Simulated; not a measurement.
# Sr2Ir4, PBE: a self-consistent calculation at fixed positions

Program: an electronic-structure code (development build), plane waves with its own PAW datasets. The cell is strained, with displaced atoms. It was generated, and needn't be a real material.

## Input

Lengths are in Å, energies in eV and positions fractional. Keys for the starting density, mixing and convergence are left out.

```yaml
crystal:
  lattice:
    - [0.041457, 3.814088, 3.919559]
    - [3.892617, 0.011612, 3.949404]
    - [3.886859, 3.838176, 0.017369]
  atoms:
    - { symbol: Sr, position: [0.988863, 0.024202, 0.004501] }
    - { symbol: Sr, position: [0.301089, 0.245605, 0.244351] }
    - { symbol: Ir, position: [0.604551, 0.600339, 0.628659] }
    - { symbol: Ir, position: [0.139534, 0.588892, 0.692205] }
    - { symbol: Ir, position: [0.572173, 0.645262, 0.124561] }
    - { symbol: Ir, position: [0.615987, 0.195601, 0.58428] }
kpoints:
  mp_grid: { grid: [4, 4, 4], shift: [0.0, 0.5, 0.0] }
magnetization:
  spin_polarized: false
scf:
  occupations: { method: fermi_dirac }
  lower_state_search: "off"
hamiltonian:
  pseudopotentials: { kind: paw }
  xc: pbe
basis:
  ecutwfc: 420
```

## Result

- Free energy: -54829.0569 eV per cell, -9138.1762 eV per atom (its zero depends on the PAW datasets)
- Energy extrapolated to zero smearing: -54828.9799 eV per cell
- Valence electrons: 88
- k-points at the start of the run: 32
- Spin: not polarised

Electrons near each atom are the smooth valence density's integral over a sphere (radii in Å: Sr 1.40, Ir 1.40). The spheres may overlap, only waves up to 11 Å⁻¹ are summed, and the values aren't ionic charges.

| Atom | Electrons |
|---|---|
| Sr 1 | 8.25 |
| Sr 2 | 8.30 |
| Ir 3 | 16.23 |
| Ir 4 | 16.15 |
| Ir 5 | 16.03 |
| Ir 6 | 16.28 |

Long-wave Fourier components of the smooth valence density, as its integral over the cell times exp(-iG·r), in electrons:

| h k l | d, Å | Re | Im |
|---|---|---|---|
| 1 1 1 | 4.497 | -14.3 | -8.22 |
| 0 1 0 | 4.478 | -18.7 | 5.02 |
| 0 0 1 | 4.471 | -8.81 | 12.3 |
| 1 0 0 | 4.433 | -19.1 | 6.48 |
| 1 1 0 | 3.926 | 9.18 | 0.96 |
| 0 1 1 | 3.869 | 2.94 | -1.41 |
| 1 0 1 | 3.820 | 7.21 | 0.39 |
| 1 2 1 | 2.772 | 10.1 | -0.55 |
| 0 1 -1 | 2.742 | 8.27 | 13.6 |
| 1 0 -1 | 2.739 | 8.46 | -7.28 |
| 2 1 1 | 2.733 | 7.38 | 1.43 |
| 1 1 2 | 2.731 | 6.12 | -10.2 |
| 1 -1 0 | 2.706 | 8.22 | 1.65 |
| 1 2 0 | 2.366 | 15.8 | 7.94 |

This state isn't known to be the ground state.
